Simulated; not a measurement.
# Li2Co2F8, PBE: a self-consistent calculation at fixed positions

Program: an electronic-structure code (development build), plane waves with its own PAW datasets. The cell is strained, with displaced atoms. It was generated, and needn't be a real material.

## Input

Lengths are in Å, energies in eV and positions fractional. Keys for the starting density, mixing and convergence are left out.

```yaml
crystal:
  lattice:
    - [5.356676, -0.142092, -0.107474]
    - [-0.121631, 4.53727, 0.016096]
    - [-2.330505, 0.076658, 5.110343]
  atoms:
    - { symbol: Li, position: [0.461911, 0.495806, 0.998041] }
    - { symbol: Li, position: [0.511593, 0.002907, 0.476202] }
    - { symbol: Co, position: [0.000615, 0.972663, 0.984952] }
    - { symbol: Co, position: [0.000401, 0.498637, 0.487713] }
    - { symbol: F, position: [0.861298, 0.787335, 0.666076] }
    - { symbol: F, position: [0.124954, 0.286065, 0.824597] }
    - { symbol: F, position: [0.132552, 0.192796, 0.32402] }
    - { symbol: F, position: [0.864501, 0.731771, 0.184915] }
    - { symbol: F, position: [0.344002, 0.675771, 0.632043] }
    - { symbol: F, position: [0.685045, 0.199411, 0.883142] }
    - { symbol: F, position: [0.676976, 0.293994, 0.3803] }
    - { symbol: F, position: [0.337099, 0.786393, 0.130762] }
kpoints:
  mp_grid: { grid: [4, 4, 4], shift: [0.0, 0.0, 0.0] }
magnetization:
  spin_polarized: false
scf:
  occupations: { method: methfessel_paxton, width: 0.0958 }
  lower_state_search: "off"
hamiltonian:
  pseudopotentials: { kind: paw }
  xc: pbe
basis:
  ecutwfc: 420
```

## Result

- Free energy: -17131.3987 eV per cell, -1427.6166 eV per atom (its zero depends on the PAW datasets)
- Energy extrapolated to zero smearing: -17131.4014 eV per cell
- Valence electrons: 96
- k-points at the start of the run: 36
- Spin: not polarised

Electrons near each atom are the smooth valence density's integral over a sphere (radii in Å: Li 1.40, Co 1.39, F 0.96). The spheres may overlap, only waves up to 11 Å⁻¹ are summed, and the values aren't ionic charges.

| Atom | Electrons |
|---|---|
| Li 1 | 3.72 |
| Li 2 | 3.79 |
| Co 3 | 17.57 |
| Co 4 | 17.58 |
| F 5 | 6.71 |
| F 6 | 6.71 |
| F 7 | 6.66 |
| F 8 | 6.72 |
| F 9 | 6.72 |
| F 10 | 6.67 |
| F 11 | 6.76 |
| F 12 | 6.72 |

Long-wave Fourier components of the smooth valence density, as its integral over the cell times exp(-iG·r), in electrons:

| h k l | d, Å | Re | Im |
|---|---|---|---|
| 0 0 1 | 5.062 | -0.54 | -0.45 |
| 1 0 0 | 4.825 | 29.4 | 0.81 |
| 1 0 -1 | 4.635 | 0.14 | -1.59 |
| 0 1 0 | 4.532 | 0.17 | 2.24 |
| 0 1 1 | 3.386 | 25.1 | 2.09 |
| 1 -1 0 | 3.382 | -1.39 | 1.04 |
| 0 1 -1 | 3.368 | 24.0 | 1.89 |
| 1 -1 -1 | 3.323 | 32.7 | -3.28 |
| 1 1 0 | 3.231 | 4.05 | 2.59 |
| 1 1 -1 | 3.164 | 32.6 | 0.14 |
| 1 0 1 | 2.919 | 0.00 | -0.56 |
| 1 0 -2 | 2.793 | 17.7 | -4.16 |
| 2 0 -1 | 2.673 | -0.23 | 0.30 |
| 0 0 2 | 2.531 | 14.0 | 4.47 |

This state isn't known to be the ground state.
